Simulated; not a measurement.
# O4I2Bi2Li2, a composed functional: a self-consistent calculation at fixed positions

Program: an electronic-structure code (development build), plane waves with its own PAW datasets. The cell is a known structure type with other elements put in, then strained and with its atoms displaced. It was generated, and needn't be a real material.

## Input

Lengths are in Å, energies in eV and positions fractional. Keys for the starting density, mixing and convergence are left out.

```yaml
crystal:
  lattice:
    - [5.606619, -0.017, -0.011888]
    - [2.823013, -6.480599, -0.011838]
    - [0.011439, -0.004894, -5.379504]
  atoms:
    - { symbol: O, position: [0.26032, 0.063732, 0.946807] }
    - { symbol: O, position: [0.726864, 0.005235, 0.455702] }
    - { symbol: O, position: [0.780701, 0.01715, 0.008786] }
    - { symbol: O, position: [0.260869, 0.999426, 0.471474] }
    - { symbol: I, position: [0.80004, 0.476513, 0.747254] }
    - { symbol: I, position: [0.231028, 0.492134, 0.247278] }
    - { symbol: Bi, position: [0.059164, 0.893159, 0.735248] }
    - { symbol: Bi, position: [0.943855, 0.125389, 0.288299] }
    - { symbol: Li, position: [0.402633, 0.191859, 0.777821] }
    - { symbol: Li, position: [0.583341, 0.793943, 0.245531] }
kpoints:
  mp_grid: { grid: [4, 3, 4], shift: [0.0, 0.0, 0.5] }
magnetization:
  spin_polarized: false
scf:
  occupations: { method: fermi_dirac }
  lower_state_search: "off"
hamiltonian:
  pseudopotentials: { kind: paw }
  xc: { exchange: { pbe: 0.27, slater: 0.73 }, correlation: pbe }
basis:
  ecutwfc: 420
```

## Result

- Free energy: -41513.4160 eV per cell, -4151.3416 eV per atom (its zero depends on the PAW datasets)
- Energy extrapolated to zero smearing: -41513.3128 eV per cell
- Valence electrons: 94
- k-points at the start of the run: 24
- Spin: not polarised

Electrons near each atom are the smooth valence density's integral over a sphere (radii in Å: O 0.95, I 1.40, Bi 1.40, Li 1.40). The spheres may overlap, only waves up to 11 Å⁻¹ are summed, and the values aren't ionic charges.

| Atom | Electrons |
|---|---|
| O 1 | 5.52 |
| O 2 | 5.62 |
| O 3 | 5.63 |
| O 4 | 5.70 |
| I 5 | 14.99 |
| I 6 | 15.00 |
| Bi 7 | 12.98 |
| Bi 8 | 13.34 |
| Li 9 | 3.43 |
| Li 10 | 2.48 |

Long-wave Fourier components of the smooth valence density, as its integral over the cell times exp(-iG·r), in electrons:

| h k l | d, Å | Re | Im |
|---|---|---|---|
| 0 1 0 | 6.472 | 13.0 | -7.00 |
| 0 0 1 | 5.380 | -3.36 | -0.69 |
| 1 1 0 | 5.156 | 11.3 | -1.40 |
| 1 0 0 | 5.133 | 23.0 | -1.21 |
| 0 1 1 | 4.141 | -10.2 | -1.31 |
| 0 1 -1 | 4.133 | 4.91 | -1.77 |
| 1 1 1 | 3.731 | 13.4 | 1.81 |
| 1 0 1 | 3.720 | -13.5 | 1.89 |
| 1 1 -1 | 3.714 | -19.4 | 2.00 |
| 1 0 -1 | 3.708 | 10.2 | -3.37 |
| 1 2 0 | 3.429 | 9.29 | 0.80 |
| 1 -1 0 | 3.409 | 3.92 | 1.62 |
| 0 2 0 | 3.236 | 36.8 | -0.97 |
| 1 2 1 | 2.897 | -35.9 | 0.78 |

This state isn't known to be the ground state.
